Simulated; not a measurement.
# BiAgCs2Br6Cl, PBE: a self-consistent calculation at fixed positions

Program: an electronic-structure code (development build), plane waves with its own PAW datasets. The cell is a crystal's, with a point defect. It was generated, and needn't be a real material.

## Input

Lengths are in Å, energies in eV and positions fractional. Keys for the starting density, mixing and convergence are left out.

```yaml
crystal:
  lattice:
    - [-0.066115, 6.082551, 5.777306]
    - [5.70575, 0.060713, 5.650479]
    - [5.719748, 5.969721, 0.046715]
  atoms:
    - { symbol: Bi, position: [0.016173, 0.989157, 0.99087] }
    - { symbol: Ag, position: [0.491514, 0.513705, 0.516462] }
    - { symbol: Cs, position: [0.22529, 0.243063, 0.274877] }
    - { symbol: Cs, position: [0.765013, 0.745403, 0.756017] }
    - { symbol: Br, position: [0.254386, 0.707738, 0.263577] }
    - { symbol: Br, position: [0.284079, 0.745371, 0.758666] }
    - { symbol: Br, position: [0.743198, 0.239683, 0.761687] }
    - { symbol: Br, position: [0.712441, 0.271451, 0.268166] }
    - { symbol: Br, position: [0.260845, 0.25621, 0.733321] }
    - { symbol: Br, position: [0.749186, 0.756335, 0.242158] }
    - { symbol: Cl, position: [0.513975, 0.515413, 0.205386] }
kpoints:
  mp_grid: { grid: [3, 3, 3], shift: [0.5, 0.5, 0.0] }
magnetization:
  spin_polarized: false
scf:
  occupations: { method: methfessel_paxton, width: 0.0359 }
  lower_state_search: "off"
hamiltonian:
  pseudopotentials: { kind: paw }
  xc: pbe
total_charge: -2
basis:
  ecutwfc: 420
```

## Result

- Free energy: -49096.8600 eV per cell, -4463.3509 eV per atom (its zero depends on the PAW datasets)
- Energy extrapolated to zero smearing: -49096.8600 eV per cell
- Valence electrons: 103
- k-points at the start of the run: 14
- Spin: not polarised

Electrons near each atom are the smooth valence density's integral over a sphere (radii in Å: Bi 1.40, Ag 1.40, Cs 1.40, Br 1.40, Cl 1.28). The spheres may overlap, only waves up to 11 Å⁻¹ are summed, and the values aren't ionic charges.

| Atom | Electrons |
|---|---|
| Bi 1 | 12.88 |
| Ag 2 | 18.14 |
| Cs 3 | 6.70 |
| Cs 4 | 6.71 |
| Br 5 | 6.65 |
| Br 6 | 6.15 |
| Br 7 | 6.10 |
| Br 8 | 6.72 |
| Br 9 | 6.12 |
| Br 10 | 6.12 |
| Cl 11 | 7.23 |

Long-wave Fourier components of the smooth valence density, as its integral over the cell times exp(-iG·r), in electrons:

| h k l | d, Å | Re | Im |
|---|---|---|---|
| 1 0 0 | 6.822 | -12.3 | -1.60 |
| 1 1 1 | 6.717 | -2.77 | -3.29 |
| 0 0 1 | 6.651 | -4.28 | -3.02 |
| 0 1 0 | 6.625 | -12.4 | 2.78 |
| 1 0 1 | 5.994 | 26.7 | 5.56 |
| 0 1 1 | 5.745 | 26.5 | 7.50 |
| 1 1 0 | 5.688 | 33.2 | -0.62 |
| 2 1 1 | 4.188 | 25.5 | 0.95 |
| 1 -1 0 | 4.165 | 31.6 | 1.33 |
| 1 1 2 | 4.130 | 21.4 | -3.33 |
| 1 0 -1 | 4.070 | 24.1 | -1.44 |
| 0 1 -1 | 4.066 | 24.3 | -3.49 |
| 1 2 1 | 4.015 | 25.1 | 6.26 |
| 2 0 1 | 3.626 | -8.86 | -5.69 |

This state isn't known to be the ground state.
